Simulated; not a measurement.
# Ag2GdGe, PBE +U: a self-consistent calculation at fixed positions

Program: an electronic-structure code (development build), plane waves with its own PAW datasets. The cell is a known structure type with other elements put in, then strained and with its atoms displaced. It was generated, and needn't be a real material.

## Input

Lengths are in Å, energies in eV and positions fractional. Keys for the starting density, mixing and convergence are left out.

```yaml
crystal:
  lattice:
    - [0.034147, 3.419458, 3.299581]
    - [3.417045, 0.019989, 3.313739]
    - [3.440985, 3.457557, -0.003952]
  atoms:
    - { symbol: Ag, position: [0.255233, 0.236248, 0.250871] }
    - { symbol: Ag, position: [0.74114, 0.759252, 0.753437] }
    - { symbol: Gd, position: [0.997664, 0.992844, 0.995275] }
    - { symbol: Ge, position: [0.518894, 0.493493, 0.491308] }
kpoints:
  mp_grid: { grid: [5, 5, 5], shift: [0.5, 0.0, 0.5] }
magnetization:
  spin_polarized: true
scf:
  occupations: { method: fermi_dirac }
hamiltonian:
  pseudopotentials: { kind: paw }
  xc: pbe
  hubbard:
    projectors: atomic
    sites: [{ species: Gd, l: f, u: 7.32, j: 0.54 }]
basis:
  ecutwfc: 420
```

## Result

- Free energy: -28808.8980 eV per cell, -7202.2245 eV per atom (its zero depends on the PAW datasets)
- Energy extrapolated to zero smearing: -28808.8722 eV per cell
- Valence electrons: 70
- k-points at the start of the run: 63
- Spin: collinear
- Total spin moment of the cell: about 7.2 μB

Electrons near each atom are the smooth valence density's integral over a sphere (radii in Å: Ag 1.40, Gd 1.40, Ge 1.40). The spheres may overlap, only waves up to 11 Å⁻¹ are summed, and the values aren't ionic charges. The spin moments are the program's own, from other spheres that don't overlap.

| Atom | Electrons | Spin moment, μB |
|---|---|---|
| Ag 1 | 18.18 | 0.00 |
| Ag 2 | 18.18 | 0.00 |
| Gd 3 | 15.79 | 7.06 |
| Ge 4 | 12.83 | -0.03 |

Eigenvalues of the Hubbard occupation matrices (spin up; spin down):

- Gd 3 4f: 1.00 1.00 1.00 1.00 1.00 1.00 1.00; 0.00 0.00 0.00 0.00 0.00 0.01 0.01

Long-wave Fourier components of the smooth valence density, as its integral over the cell times exp(-iG·r), in electrons:

| h k l | d, Å | Re | Im |
|---|---|---|---|
| 0 0 1 | 3.929 | 1.83 | -0.23 |
| 1 1 1 | 3.923 | 0.46 | 1.37 |
| 0 1 0 | 3.894 | 3.67 | 0.15 |
| 1 0 0 | 3.872 | 0.30 | 1.47 |
| 1 0 1 | 3.428 | -5.67 | -0.09 |
| 0 1 1 | 3.412 | -5.64 | 1.83 |
| 1 1 0 | 3.309 | -5.63 | -0.80 |
| 1 1 2 | 2.439 | 37.9 | 1.22 |
| 1 -1 0 | 2.398 | 37.0 | -1.63 |
| 0 1 -1 | 2.387 | 37.1 | 0.58 |
| 1 2 1 | 2.379 | 36.8 | 1.77 |
| 2 1 1 | 2.374 | 36.8 | 0.15 |
| 1 0 -1 | 2.371 | 36.7 | -1.03 |
| 1 0 2 | 2.072 | -0.15 | 0.57 |

This state isn't known to be the ground state.
